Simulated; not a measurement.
# Co4N2, a composed functional +U: a self-consistent calculation at fixed positions

Program: an electronic-structure code (development build), plane waves with its own PAW datasets. The cell is strained, with displaced atoms. It was generated, and needn't be a real material.

## Input

Lengths are in Å, energies in eV and positions fractional. Keys for the starting density, mixing and convergence are left out.

```yaml
crystal:
  lattice:
    - [2.812746, 0.040668, -0.018315]
    - [0.065639, 4.570969, -0.030892]
    - [-0.027884, -0.02914, 4.343661]
  atoms:
    - { symbol: Co, position: [0.995357, 0.287069, 0.269171], spin: 3.0 }
    - { symbol: Co, position: [0.53542, 0.159912, 0.738495], spin: 3.0 }
    - { symbol: Co, position: [0.999062, 0.66022, 0.72015], spin: 3.0 }
    - { symbol: Co, position: [0.441472, 0.794932, 0.256385], spin: 3.0 }
    - { symbol: "N", position: [0.024277, 0.944299, 0.001385] }
    - { symbol: "N", position: [0.507288, 0.510766, 0.469645] }
kpoints:
  mp_grid: { grid: [6, 4, 4], shift: [0.0, 0.0, 0.5] }
magnetization:
  spin_polarized: true
scf:
  occupations: { method: fermi_dirac }
hamiltonian:
  pseudopotentials: { kind: paw }
  xc: { exchange: r2scan, correlation: pbe }
  hubbard: { projectors: atomic, sites: [{ species: Co, l: d, u_eff: 3.26 }] }
basis:
  ecutwfc: 500
```

## Result

- Free energy: -21284.8558 eV per cell, -3547.4760 eV per atom (its zero depends on the PAW datasets)
- Energy extrapolated to zero smearing: -21284.8242 eV per cell
- Valence electrons: 78
- k-points at the start of the run: 48
- Spin: collinear
- Total spin moment of the cell: about 4.4 μB

Electrons near each atom are the smooth valence density's integral over a sphere (radii in Å: Co 1.39, N 1.02). The spheres may overlap, only waves up to 11 Å⁻¹ are summed, and the values aren't ionic charges. The spin moments are the program's own, from other spheres that don't overlap.

| Atom | Electrons | Spin moment, μB |
|---|---|---|
| Co 1 | 17.30 | 1.84 |
| Co 2 | 16.94 | 1.94 |
| Co 3 | 17.72 | 1.65 |
| Co 4 | 18.32 | -1.38 |
| N 5 | 5.30 | 0.12 |
| N 6 | 5.49 | 0.05 |

Long-wave Fourier components of the smooth valence density, as its integral over the cell times exp(-iG·r), in electrons:

| h k l | d, Å | Re | Im |
|---|---|---|---|
| 0 1 0 | 4.569 | 0.52 | 1.60 |
| 0 0 1 | 4.343 | -6.01 | -1.00 |
| 0 1 -1 | 3.169 | 7.55 | 0.62 |
| 0 1 1 | 3.127 | 7.75 | 0.85 |
| 1 0 0 | 2.812 | 1.08 | -1.61 |
| 1 1 0 | 2.426 | -5.53 | -1.88 |
| 1 0 -1 | 2.374 | 9.25 | -0.55 |
| 1 -1 0 | 2.365 | -17.9 | 1.05 |
| 1 0 1 | 2.347 | -2.94 | -0.61 |
| 0 2 0 | 2.285 | -23.2 | -7.44 |
| 0 0 2 | 2.172 | -35.3 | -1.12 |
| 1 1 -1 | 2.134 | 39.4 | 8.17 |
| 1 1 1 | 2.102 | -36.0 | -8.03 |
| 1 -1 -1 | 2.080 | -30.9 | 3.56 |

A later search on this cell and these settings reached a state 28 meV per atom lower, so the state above isn't the ground state.
